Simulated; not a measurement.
# Mg2P2O6, r2SCAN: a self-consistent calculation at fixed positions

Program: an electronic-structure code (development build), plane waves with its own PAW datasets. The cell is a known structure type with other elements put in, then strained and with its atoms displaced. It was generated, and needn't be a real material.

## Input

Lengths are in Å, energies in eV and positions fractional. Keys for the starting density, mixing and convergence are left out.

```yaml
crystal:
  lattice:
    - [2.383036, 4.268527, 0.006728]
    - [-2.463622, 4.315053, -0.02851]
    - [0.064929, -2.874778, 5.292965]
  atoms:
    - { symbol: Mg, position: [0.003002, 0.001744, 0.99911] }
    - { symbol: Mg, position: [0.497461, 0.498014, 0.494583] }
    - { symbol: P, position: [0.258979, 0.238115, 0.73648] }
    - { symbol: P, position: [0.744336, 0.755645, 0.251253] }
    - { symbol: O, position: [0.538778, 0.967333, 0.747353] }
    - { symbol: O, position: [0.245869, 0.524122, 0.745795] }
    - { symbol: O, position: [0.973598, 0.254992, 0.748812] }
    - { symbol: O, position: [0.4634, 0.033787, 0.252434] }
    - { symbol: O, position: [0.756214, 0.47127, 0.249543] }
    - { symbol: O, position: [0.028397, 0.736366, 0.239202] }
kpoints:
  mp_grid: { grid: [5, 5, 4], shift: [0.5, 0.5, 0.5] }
magnetization:
  spin_polarized: false
scf:
  occupations: { method: fermi_dirac, width: 0.0823 }
  lower_state_search: "off"
hamiltonian:
  pseudopotentials: { kind: paw }
  xc: r2scan
basis:
  ecutwfc: 500
```

## Result

- Free energy: -8781.4524 eV per cell, -878.1452 eV per atom (its zero depends on the PAW datasets)
- Energy extrapolated to zero smearing: -8781.4263 eV per cell
- Valence electrons: 66
- k-points at the start of the run: 50
- Spin: not polarised

Electrons near each atom are the smooth valence density's integral over a sphere (radii in Å: Mg 1.40, P 1.39, O 0.95). The spheres may overlap, only waves up to 11 Å⁻¹ are summed, and the values aren't ionic charges.

| Atom | Electrons |
|---|---|
| Mg 1 | 9.04 |
| Mg 2 | 9.00 |
| P 3 | 11.52 |
| P 4 | 11.39 |
| O 5 | 6.16 |
| O 6 | 6.12 |
| O 7 | 6.10 |
| O 8 | 6.14 |
| O 9 | 6.11 |
| O 10 | 6.11 |

Long-wave Fourier components of the smooth valence density, as its integral over the cell times exp(-iG·r), in electrons:

| h k l | d, Å | Re | Im |
|---|---|---|---|
| 0 0 1 | 5.285 | -0.34 | -0.23 |
| 1 1 -1 | 4.147 | 0.70 | -0.14 |
| 0 1 0 | 4.093 | -0.36 | -0.39 |
| 1 0 0 | 4.057 | 0.32 | -0.28 |
| 0 1 -1 | 3.772 | 4.16 | -0.06 |
| 1 1 0 | 3.766 | 2.96 | 0.03 |
| 1 0 -1 | 3.686 | 5.11 | 0.05 |
| 1 1 -2 | 2.919 | 22.8 | -0.81 |
| 1 0 1 | 2.893 | 22.3 | 0.44 |
| 0 1 1 | 2.878 | 22.1 | 1.04 |
| 0 0 2 | 2.643 | -13.7 | -0.54 |
| 0 1 -2 | 2.561 | 0.17 | 0.14 |
| 1 1 1 | 2.544 | 0.13 | -0.28 |
| 1 0 -2 | 2.515 | 0.25 | 0.68 |

This state isn't known to be the ground state.
